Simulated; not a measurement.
# CsSb, r2SCAN: a self-consistent calculation at fixed positions

Program: an electronic-structure code (development build), plane waves with its own PAW datasets. The cell is a known structure type with other elements put in, at an estimated volume. It was generated, and needn't be a real material.

## Input

Lengths are in Å, energies in eV and positions fractional. Keys for the starting density, mixing and convergence are left out.

```yaml
crystal:
  lattice:
    - [0.0, 3.495142, 3.495142]
    - [3.495142, 0.0, 3.495142]
    - [3.495142, 3.495142, 0.0]
  atoms:
    - { symbol: Cs, position: [0.0, 0.0, 0.0] }
    - { symbol: Sb, position: [0.5, 0.5, 0.5] }
kpoints:
  mp_grid: { grid: [5, 5, 5], shift: [0.0, 0.0, 0.0] }
magnetization:
  spin_polarized: false
scf:
  occupations: { method: cold, width: 0.0121 }
  lower_state_search: "off"
hamiltonian:
  pseudopotentials: { kind: paw }
  xc: r2scan
basis:
  ecutwfc: 500
```

## Result

- Free energy: -12183.8570 eV per cell, -6091.9285 eV per atom (its zero depends on the PAW datasets)
- Energy extrapolated to zero smearing: -12183.8569 eV per cell
- Valence electrons: 24
- k-points at the start of the run: 10
- Spin: not polarised

Electrons near each atom are the smooth valence density's integral over a sphere (radii in Å: Cs 1.40, Sb 1.40). The spheres may overlap, only waves up to 11 Å⁻¹ are summed, and the values aren't ionic charges.

| Atom | Electrons |
|---|---|
| Cs 1 | 6.72 |
| Sb 2 | 13.03 |

Long-wave Fourier components of the smooth valence density, as the integral over the cell of the density times exp(-iG·r), in electrons:

| h k l | d, Å | Re | Im |
|---|---|---|---|
| 0 0 1 | 4.036 | -6.21 | 0.00 |
| 0 1 0 | 4.036 | -6.21 | 0.00 |
| 1 0 0 | 4.036 | -6.21 | 0.00 |
| 1 1 1 | 4.036 | -6.21 | 0.00 |
| 0 1 1 | 3.495 | 13.9 | 0.00 |
| 1 0 1 | 3.495 | 13.9 | 0.00 |
| 1 1 0 | 3.495 | 13.9 | 0.00 |
| 0 1 -1 | 2.471 | 9.14 | 0.00 |
| 1 0 -1 | 2.471 | 9.14 | 0.00 |
| 1 1 2 | 2.471 | 9.14 | 0.00 |
| 1 2 1 | 2.471 | 9.14 | 0.00 |
| 1 -1 0 | 2.471 | 9.14 | 0.00 |
| 2 1 1 | 2.471 | 9.14 | 0.00 |
| 0 1 2 | 2.108 | -5.33 | 0.00 |

This state isn't known to be the ground state.
